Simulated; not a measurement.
# F6ZrV, a composed functional: a self-consistent calculation at fixed positions

Program: an electronic-structure code (development build), plane waves with its own PAW datasets. The cell matches entry 1532182 of the Crystallography Open Database, at 0.980 times its volume per atom.

## Input

Lengths are in Å, energies in eV and positions fractional. Keys for the starting density, mixing and convergence are left out.

```yaml
crystal:
  lattice:
    - [0.0, 4.03332535, 4.03332535]
    - [4.03332535, 0.0, 4.03332535]
    - [4.03332535, 4.03332535, 0.0]
  atoms:
    - { symbol: F, position: [0.24575, 0.75425, 0.24575] }
    - { symbol: F, position: [0.24575, 0.75425, 0.75425] }
    - { symbol: F, position: [0.75425, 0.24575, 0.75425] }
    - { symbol: F, position: [0.75425, 0.24575, 0.24575] }
    - { symbol: F, position: [0.24575, 0.24575, 0.75425] }
    - { symbol: F, position: [0.75425, 0.75425, 0.24575] }
    - { symbol: Zr, position: [0.0, 0.0, 0.0] }
    - { symbol: V, position: [0.5, 0.5, 0.5] }
kpoints:
  mp_grid: { grid: [4, 4, 4], shift: [0.0, 0.0, 0.0] }
magnetization:
  spin_polarized: false
scf:
  occupations: { method: fermi_dirac }
  lower_state_search: "off"
hamiltonian:
  pseudopotentials: { kind: paw }
  xc: { exchange: { rpbe: 0.19, b88: 0.81 }, correlation: pbe }
basis:
  ecutwfc: 420
```

## Result

- Free energy: -11982.4283 eV per cell, -1497.8035 eV per atom (its zero depends on the PAW datasets)
- Energy extrapolated to zero smearing: -11982.2614 eV per cell
- Valence electrons: 67
- k-points at the start of the run: 8
- Spin: not polarised

Electrons near each atom are the smooth valence density's integral over a sphere (radii in Å: F 0.96, Zr 1.40, V 1.40). The spheres may overlap, only waves up to 11 Å⁻¹ are summed, and the values aren't ionic charges.

| Atom | Electrons |
|---|---|
| F 1 | 6.77 |
| F 2 | 6.77 |
| F 3 | 6.77 |
| F 4 | 6.77 |
| F 5 | 6.77 |
| F 6 | 6.77 |
| Zr 7 | 10.77 |
| V 8 | 12.30 |

Long-wave Fourier components of the smooth valence density, as its integral over the cell times exp(-iG·r), in electrons:

| h k l | d, Å | Re | Im |
|---|---|---|---|
| 0 0 1 | 4.657 | -1.00 | 0.00 |
| 0 1 0 | 4.657 | -1.00 | 0.00 |
| 1 0 0 | 4.657 | -1.00 | 0.00 |
| 1 1 1 | 4.657 | -1.00 | 0.00 |
| 0 1 1 | 4.033 | 29.7 | 0.00 |
| 1 0 1 | 4.033 | 29.7 | 0.00 |
| 1 1 0 | 4.033 | 29.7 | 0.00 |
| 0 1 -1 | 2.852 | 2.90 | 0.00 |
| 1 0 -1 | 2.852 | 2.90 | 0.00 |
| 1 1 2 | 2.852 | 2.90 | 0.00 |
| 1 2 1 | 2.852 | 2.90 | 0.00 |
| 1 -1 0 | 2.852 | 2.90 | 0.00 |
| 2 1 1 | 2.852 | 2.90 | 0.00 |
| 0 1 2 | 2.432 | -2.83 | 0.00 |

This state isn't known to be the ground state.
